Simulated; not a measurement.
# F6MnHf, PBE +U with spin-orbit coupling: a self-consistent calculation at fixed positions

Program: an electronic-structure code (development build), plane waves with its own PAW datasets. The cell is a known structure type with other elements put in, at an estimated volume. It was generated, and needn't be a real material.

## Input

Lengths are in Å, energies in eV and positions fractional. Keys for the starting density, mixing and convergence are left out.

```yaml
crystal:
  lattice:
    - [0.0, 4.03646, 4.03646]
    - [4.03646, 0.0, 4.03646]
    - [4.03646, 4.03646, 0.0]
  atoms:
    - { symbol: F, position: [0.24491, 0.24491, 0.75509] }
    - { symbol: F, position: [0.75509, 0.75509, 0.24491] }
    - { symbol: F, position: [0.75509, 0.24491, 0.24491] }
    - { symbol: F, position: [0.24491, 0.75509, 0.75509] }
    - { symbol: F, position: [0.24491, 0.75509, 0.24491] }
    - { symbol: F, position: [0.75509, 0.24491, 0.75509] }
    - { symbol: Mn, position: [0.5, 0.5, 0.5], spin: 4.5, spin_axis: [0.70711, 0.70711, 0.0] }
    - { symbol: Hf, position: [0.0, 0.0, 0.0] }
kpoints:
  mp_grid: { grid: [4, 4, 4], shift: [0.0, 0.0, 0.0] }
magnetization:
  noncollinear: true
  spin_orbit: true
scf:
  occupations: { method: cold, width: 0.0314 }
hamiltonian:
  pseudopotentials: { kind: paw_fr }
  xc: pbe
  hubbard:
    projectors: all-electron-ortho-atomic
    sites: [{ species: Mn, l: d, u_eff: 5.41 }]
basis:
  ecutwfc: 420
```

## Result

- Free energy: -24497.7301 eV per cell, -3062.2163 eV per atom (its zero depends on the PAW datasets)
- Energy extrapolated to zero smearing: -24497.7301 eV per cell
- Valence electrons: 83
- k-points at the start of the run: 18
- Spin: spinor wavefunctions
- Total spin moment of the cell: about (3.5, 3.5, 0.0) μB

Electrons near each atom are the smooth valence density's integral over a sphere (radii in Å: F 0.96, Mn 1.40, Hf 1.40). The spheres may overlap, only waves up to 11 Å⁻¹ are summed, and the values aren't ionic charges. The spin moments are the program's own, under a smooth weight round each atom that overlaps its neighbours', so an atom can show some of a neighbour's spin and they needn't add up to the total.

| Atom | Electrons | Spin moment (x, y, z), μB |
|---|---|---|
| F 1 | 6.78 | 0.12, 0.12, 0.00 |
| F 2 | 6.78 | 0.12, 0.12, 0.00 |
| F 3 | 6.78 | 0.12, 0.12, 0.00 |
| F 4 | 6.78 | 0.12, 0.12, 0.00 |
| F 5 | 6.78 | 0.12, 0.12, 0.00 |
| F 6 | 6.78 | 0.12, 0.12, 0.00 |
| Mn 7 | 14.26 | 3.09, 3.09, 0.00 |
| Hf 8 | 24.67 | 0.02, 0.02, 0.00 |

Eigenvalues of the Hubbard occupation matrices (spin and orbital together):

- Mn 7 3d: 0.02 0.02 0.02 0.07 0.07 0.99 0.99 1.00 1.00 1.00

Long-wave Fourier components of the smooth valence density, as its integral over the cell times exp(-iG·r), in electrons:

| h k l | d, Å | Re | Im |
|---|---|---|---|
| 0 0 1 | 4.661 | 10.1 | 0.00 |
| 0 1 0 | 4.661 | 10.1 | 0.00 |
| 1 0 0 | 4.661 | 10.1 | 0.00 |
| 1 1 1 | 4.661 | 10.1 | 0.00 |
| 0 1 1 | 4.037 | 44.2 | 0.00 |
| 1 0 1 | 4.037 | 44.2 | 0.00 |
| 1 1 0 | 4.037 | 44.2 | 0.00 |
| 0 1 -1 | 2.854 | 16.1 | 0.00 |
| 1 0 -1 | 2.854 | 16.1 | 0.00 |
| 1 1 2 | 2.854 | 16.1 | 0.00 |
| 1 2 1 | 2.854 | 16.1 | 0.00 |
| 1 -1 0 | 2.854 | 16.1 | 0.00 |
| 2 1 1 | 2.854 | 16.1 | 0.00 |
| 0 1 2 | 2.434 | 5.54 | 0.00 |

This state isn't known to be the ground state.
